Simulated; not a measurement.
# Pb2NdV2, r2SCAN +U: a self-consistent calculation at fixed positions

Program: an electronic-structure code (development build), plane waves with its own PAW datasets. The cell is a known structure type with other elements put in, at an estimated volume. It was generated, and needn't be a real material.

## Input

Lengths are in Å, energies in eV and positions fractional. Keys for the starting density, mixing and convergence are left out.

```yaml
crystal:
  lattice:
    - [0.0, 4.47331042, 0.0]
    - [4.47331042, 0.0, 0.0]
    - [2.23665471, 2.23665471, -5.61169767]
  atoms:
    - { symbol: Pb, position: [0.378, 0.378, 0.244], spin: 0.0 }
    - { symbol: Pb, position: [0.622, 0.622, 0.756], spin: 0.0 }
    - { symbol: Nd, position: [0.0, 0.0, 0.0], spin: 3.0 }
    - { symbol: V, position: [0.75, 0.25, 0.5], spin: -2.0 }
    - { symbol: V, position: [0.25, 0.75, 0.5], spin: 2.0 }
kpoints:
  mp_grid: { grid: [4, 4, 3], shift: [0.0, 0.0, 0.5] }
magnetization:
  spin_polarized: true
scf:
  occupations: { method: gaussian, width: 0.0118 }
hamiltonian:
  pseudopotentials: { kind: paw }
  xc: r2scan
  hubbard:
    projectors: all-electron-ortho-atomic
    sites:
      - { species: Nd, l: f, u_eff: 3.91 }
      - { species: V, l: d, u_eff: 1.06 }
basis:
  ecutwfc: 500
```

## Result

- Free energy: -37018.6476 eV per cell, -7403.7295 eV per atom (its zero depends on the PAW datasets)
- Energy extrapolated to zero smearing: -37018.6476 eV per cell
- Valence electrons: 68
- k-points at the start of the run: 26 (the crystal's symmetry wasn't imposed)
- Spin: collinear
- Total spin moment of the cell: about 3.4 μB

Electrons near each atom are the smooth valence density's integral over a sphere (radii in Å: Pb 1.40, Nd 1.40, V 1.40). The spheres may overlap, only waves up to 11 Å⁻¹ are summed, and the values aren't ionic charges. The spin moments are the program's own, from other spheres that don't overlap.

| Atom | Electrons | Spin moment, μB |
|---|---|---|
| Pb 1 | 12.48 | -0.01 |
| Pb 2 | 12.48 | -0.01 |
| Nd 3 | 11.39 | 3.17 |
| V 4 | 12.12 | -2.42 |
| V 5 | 12.14 | 2.46 |

Long-wave Fourier components of the smooth valence density, as its integral over the cell times exp(-iG·r), in electrons:

| h k l | d, Å | Re | Im |
|---|---|---|---|
| 0 0 1 | 5.612 | -10.9 | 0.00 |
| 0 1 0 | 4.155 | -5.27 | 0.02 |
| 1 0 0 | 4.155 | -5.28 | -0.01 |
| 0 1 1 | 4.155 | -5.26 | -0.02 |
| 1 0 1 | 4.155 | -5.25 | 0.00 |
| 1 -1 0 | 3.163 | 5.38 | -0.02 |
| 1 1 1 | 3.163 | 5.38 | -0.02 |
| 0 1 -1 | 2.870 | 15.6 | -0.02 |
| 1 0 -1 | 2.870 | 15.6 | 0.04 |
| 0 1 2 | 2.870 | 15.6 | 0.01 |
| 1 0 2 | 2.870 | 15.6 | 0.02 |
| 0 0 2 | 2.806 | 7.65 | 0.01 |
| 1 1 0 | 2.756 | 21.9 | 0.01 |
| 1 -1 1 | 2.756 | 21.9 | 0.02 |

A later search on this cell and these settings reached a lower state, so the state above isn't the ground state. An open f shell has many self-consistent states, and a run often ends in a higher one.
